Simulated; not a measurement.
# Pt2CdSr2, PBEsol: a self-consistent calculation at fixed positions

Program: an electronic-structure code (development build), plane waves with its own PAW datasets. The cell is strained, with displaced atoms. It was generated, and needn't be a real material.

## Input

Lengths are in Å, energies in eV and positions fractional. Keys for the starting density, mixing and convergence are left out.

```yaml
crystal:
  lattice:
    - [-2.267937, 3.040675, 4.471396]
    - [4.530025, -0.063716, 0.038258]
    - [2.185, 2.989215, -4.479313]
  atoms:
    - { symbol: Pt, position: [0.692837, 0.440655, 0.708379] }
    - { symbol: Pt, position: [0.315548, 0.529531, 0.284813] }
    - { symbol: Cd, position: [0.017797, 0.997303, 0.946399] }
    - { symbol: Sr, position: [0.732048, 0.214485, 0.283894] }
    - { symbol: Sr, position: [0.28201, 0.788681, 0.687713] }
kpoints:
  mp_grid: { grid: [4, 5, 4], shift: [0.0, 0.0, 0.5] }
magnetization:
  spin_polarized: false
scf:
  occupations: { method: gaussian, width: 0.1019 }
  lower_state_search: "off"
hamiltonian:
  pseudopotentials: { kind: paw }
  xc: pbesol
basis:
  ecutwfc: 420
```

## Result

- Free energy: -39939.0826 eV per cell, -7987.8165 eV per atom (its zero depends on the PAW datasets)
- Energy extrapolated to zero smearing: -39939.0735 eV per cell
- Valence electrons: 76
- k-points at the start of the run: 40
- Spin: not polarised

Electrons near each atom are the smooth valence density's integral over a sphere (radii in Å: Pt 1.40, Cd 1.40, Sr 1.40). The spheres may overlap, only waves up to 11 Å⁻¹ are summed, and the values aren't ionic charges.

| Atom | Electrons |
|---|---|
| Pt 1 | 17.04 |
| Pt 2 | 17.02 |
| Cd 3 | 18.80 |
| Sr 4 | 8.10 |
| Sr 5 | 8.12 |

Long-wave Fourier components of the smooth valence density, as its integral over the cell times exp(-iG·r), in electrons:

| h k l | d, Å | Re | Im |
|---|---|---|---|
| 0 0 1 | 5.012 | 4.78 | 5.14 |
| 1 0 0 | 5.001 | 3.46 | -1.54 |
| 1 0 -1 | 4.494 | 31.3 | -6.92 |
| 0 1 0 | 4.072 | -7.31 | -2.24 |
| 1 -1 -1 | 4.017 | -9.68 | -3.68 |
| 1 -1 0 | 3.670 | 6.17 | -1.85 |
| 0 1 1 | 3.573 | 15.3 | 5.72 |
| 1 0 1 | 3.014 | 4.66 | 3.53 |
| 0 1 -1 | 2.864 | 19.0 | -4.91 |
| 2 -1 -1 | 2.822 | 23.6 | -9.21 |
| 1 1 0 | 2.813 | 33.2 | -0.81 |
| 1 -1 -2 | 2.781 | 23.2 | -11.9 |
| 1 0 -2 | 2.685 | 12.3 | -9.84 |
| 2 0 -1 | 2.680 | 5.33 | -6.68 |

This state isn't known to be the ground state.
